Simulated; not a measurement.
# CsF6Nb, PBE: a self-consistent calculation at fixed positions

Program: an electronic-structure code (development build), plane waves with its own PAW datasets. The cell is a slab in vacuum. It was generated, and needn't be a real material.

## Input

Lengths are in Å, energies in eV and positions fractional. Keys for the starting density, mixing and convergence are left out.

```yaml
crystal:
  lattice:
    - [11.392517, 0.0, 0.0]
    - [-0.930192, 5.282905, 0.0]
    - [0.0, 0.0, 15.477075]
  atoms:
    - { symbol: Cs, position: [0.884791, 0.002127, 0.044396] }
    - { symbol: F, position: [0.03247, 0.561723, 0.115121] }
    - { symbol: F, position: [0.521556, 0.23613, 0.025172] }
    - { symbol: F, position: [0.148028, 0.299332, 0.017339] }
    - { symbol: F, position: [0.349628, 0.379274, 0.145475] }
    - { symbol: F, position: [0.233407, 0.768927, 0.062708] }
    - { symbol: F, position: [0.602067, 0.6979, 0.076255] }
    - { symbol: Nb, position: [0.176717, 0.482458, 0.121431] }
kpoints:
  mp_grid: { grid: [2, 4, 1], shift: [0.0, 0.0, 0.0] }
magnetization:
  spin_polarized: false
scf:
  occupations: { method: fermi_dirac }
  lower_state_search: "off"
hamiltonian:
  pseudopotentials: { kind: paw }
  xc: pbe
basis:
  ecutwfc: 420
```

## Result

- Free energy: -15070.0107 eV per cell, -1883.7513 eV per atom (its zero depends on the PAW datasets)
- Energy extrapolated to zero smearing: -15069.8192 eV per cell
- Valence electrons: 64
- k-points at the start of the run: 6
- Spin: not polarised

Electrons near each atom are the smooth valence density's integral over a sphere (radii in Å: Cs 1.40, F 0.96, Nb 1.40). The spheres may overlap, only waves up to 11 Å⁻¹ are summed, and the values aren't ionic charges.

| Atom | Electrons |
|---|---|
| Cs 1 | 6.66 |
| F 2 | 6.81 |
| F 3 | 6.41 |
| F 4 | 6.70 |
| F 5 | 6.56 |
| F 6 | 6.72 |
| F 7 | 6.46 |
| Nb 8 | 12.22 |

Long-wave Fourier components of the smooth valence density, as its integral over the cell times exp(-iG·r), in electrons:

| h k l | d, Å | Re | Im |
|---|---|---|---|
| 0 0 1 | 15.477 | 53.2 | -28.8 |
| 1 0 0 | 11.220 | 5.65 | -19.8 |
| 1 0 1 | 9.084 | -7.78 | -17.5 |
| 1 0 -1 | 9.084 | 16.5 | -11.1 |
| 0 0 2 | 7.739 | 27.9 | -42.5 |
| 1 0 2 | 6.370 | -14.7 | -7.05 |
| 1 0 -2 | 6.370 | 17.0 | 2.44 |
| 2 0 0 | 5.610 | -1.15 | -14.2 |
| 0 1 0 | 5.283 | -17.5 | -3.33 |
| 2 0 1 | 5.274 | -4.92 | -10.9 |
| 2 0 -1 | 5.274 | 4.90 | -15.4 |
| 0 0 3 | 5.159 | 3.32 | -37.3 |
| 1 -1 0 | 5.135 | 2.54 | 14.2 |
| 0 1 1 | 5.000 | -10.4 | 10.7 |

This state isn't known to be the ground state.
